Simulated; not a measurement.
# OCH2, PBE: a self-consistent calculation at fixed positions

Program: an electronic-structure code (development build), plane waves with its own PAW datasets. The system is an isolated atom, molecule or cluster in a periodic box.

## Input

Lengths are in Å, energies in eV and positions fractional. Keys for the starting density, mixing and convergence are left out.

```yaml
crystal:
  lattice:
    - [10.749983, 0.0, 0.0]
    - [0.0, 11.081504, 0.0]
    - [0.0, 0.0, 10.935379]
  atoms:
    - { symbol: O, position: [0.563375343, 0.482746428, 0.568282473], spin: 0.5 }
    - { symbol: C, position: [0.485582672, 0.499405879, 0.483940995], spin: 0.5 }
    - { symbol: H, position: [0.436624657, 0.418753798, 0.467693239] }
    - { symbol: H, position: [0.482203629, 0.581246202, 0.431717527] }
kpoints:
  mp_grid: { grid: [1, 1, 1], shift: [0.0, 0.0, 0.0] }
magnetization:
  spin_polarized: true
scf:
  occupations: { method: fermi_dirac }
hamiltonian:
  pseudopotentials: { kind: paw }
  xc: pbe
basis:
  ecutwfc: 420
total_charge: 1
```

## Result

- Free energy: -839.8058 eV per cell, -209.9515 eV per atom (its zero depends on the PAW datasets)
- Energy extrapolated to zero smearing: -839.8058 eV per cell
- Valence electrons: 11
- k-points at the start of the run: 1
- Spin: collinear
- Total spin moment of the cell: about 1.0 μB

Electrons near each atom are the smooth valence density's integral over a sphere (radii in Å: O 0.95, C 1.06, H 0.66). The spheres may overlap, only waves up to 11 Å⁻¹ are summed, and the values aren't ionic charges. The spin moments are the program's own, from other spheres that don't overlap.

| Atom | Electrons | Spin moment, μB |
|---|---|---|
| O 1 | 5.57 | 0.48 |
| C 2 | 4.79 | -0.01 |
| H 3 | 0.85 | 0.06 |
| H 4 | 0.82 | 0.05 |

Long-wave Fourier components of the smooth valence density, as its integral over the cell times exp(-iG·r), in electrons:

| h k l | d, Å | Re | Im |
|---|---|---|---|
| 0 1 0 | 11.082 | -10.5 | -0.64 |
| 0 0 1 | 10.935 | -10.1 | 1.55 |
| 1 0 0 | 10.750 | -10.1 | 1.52 |
| 0 1 1 | 7.784 | 9.90 | -0.96 |
| 0 1 -1 | 7.784 | 9.26 | 2.14 |
| 1 1 0 | 7.716 | 9.81 | -0.96 |
| 1 -1 0 | 7.716 | 9.52 | -2.06 |
| 1 0 1 | 7.666 | 8.27 | -2.65 |
| 1 0 -1 | 7.666 | 10.3 | 0.05 |
| 1 1 1 | 6.304 | -8.28 | 2.25 |
| 1 1 -1 | 6.304 | -9.65 | -0.67 |
| 1 -1 1 | 6.304 | -7.45 | 3.06 |
| 1 -1 -1 | 6.304 | -10.0 | 0.56 |
| 0 2 0 | 5.541 | 9.07 | 1.18 |

This state isn't known to be the ground state.
